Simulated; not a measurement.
# Te2Ag2, a composed functional: a self-consistent calculation at fixed positions

Program: an electronic-structure code (development build), plane waves with its own PAW datasets. The cell is a known structure type with other elements put in, at an estimated volume. It was generated, and needn't be a real material.

## Input

Lengths are in Å, energies in eV and positions fractional. Keys for the starting density, mixing and convergence are left out.

```yaml
crystal:
  lattice:
    - [3.436196, 0.0, 0.0]
    - [-1.718098, 2.975849, 0.0]
    - [-1.718098, 0.99195, 10.348997]
  atoms:
    - { symbol: Te, position: [0.37457, 0.62543, 0.12371] }
    - { symbol: Te, position: [0.62543, 0.37457, 0.87629] }
    - { symbol: Ag, position: [0.8782, 0.1218, 0.6346] }
    - { symbol: Ag, position: [0.1218, 0.8782, 0.3654] }
kpoints:
  mp_grid: { grid: [4, 4, 1], shift: [0, 0, 0] }
magnetization:
  spin_polarized: false
scf:
  occupations: { method: gaussian, width: 0.0854 }
hamiltonian:
  pseudopotentials: { kind: paw }
  xc: { exchange: pbe, correlation: pbe, exx: { coeff: 0.284 } }
basis:
  ecutwfc: 420
```

## Result

The hybrid ran on the mesh above. Its free energy and density were then corrected to a 6×6×2 mesh, by adding the change that a PBE run showed between the two meshes.

- Free energy: -29153.2295 eV per cell, -7288.3074 eV per atom (its zero depends on the PAW datasets)
- Valence electrons: 70
- k-points at the start of the run: 7
- Spin: not polarised

Electrons near each atom are the smooth valence density's integral over a sphere (radii in Å: Te 1.40, Ag 1.40). The spheres may overlap, only waves up to 11 Å⁻¹ are summed, and the values aren't ionic charges.

| Atom | Electrons |
|---|---|
| Te 1 | 13.92 |
| Te 2 | 13.92 |
| Ag 3 | 17.82 |
| Ag 4 | 17.82 |

Long-wave Fourier components of the smooth valence density, as the integral over the cell of the density times exp(-iG·r), in electrons:

| h k l | d, Å | Re | Im |
|---|---|---|---|
| 0 0 1 | 10.349 | -2.65 | 0.00 |
| 0 0 2 | 5.175 | -3.53 | 0.00 |
| 0 0 3 | 3.450 | 8.41 | 0.00 |
| 1 0 0 | 2.962 | 5.08 | 0.00 |
| 0 1 0 | 2.962 | 5.08 | 0.00 |
| 1 -1 -1 | 2.962 | 5.07 | 0.00 |
| 0 1 1 | 2.923 | 0.93 | 0.00 |
| 1 0 -1 | 2.923 | 0.93 | 0.00 |
| 1 -1 0 | 2.923 | 0.93 | 0.00 |
| 0 1 -1 | 2.779 | -41.1 | 0.00 |
| 1 0 1 | 2.779 | -41.1 | 0.00 |
| 1 -1 -2 | 2.779 | -41.1 | 0.00 |
| 1 0 -2 | 2.684 | -6.27 | 0.00 |
| 0 1 2 | 2.684 | -6.27 | 0.00 |

This state isn't known to be the ground state.
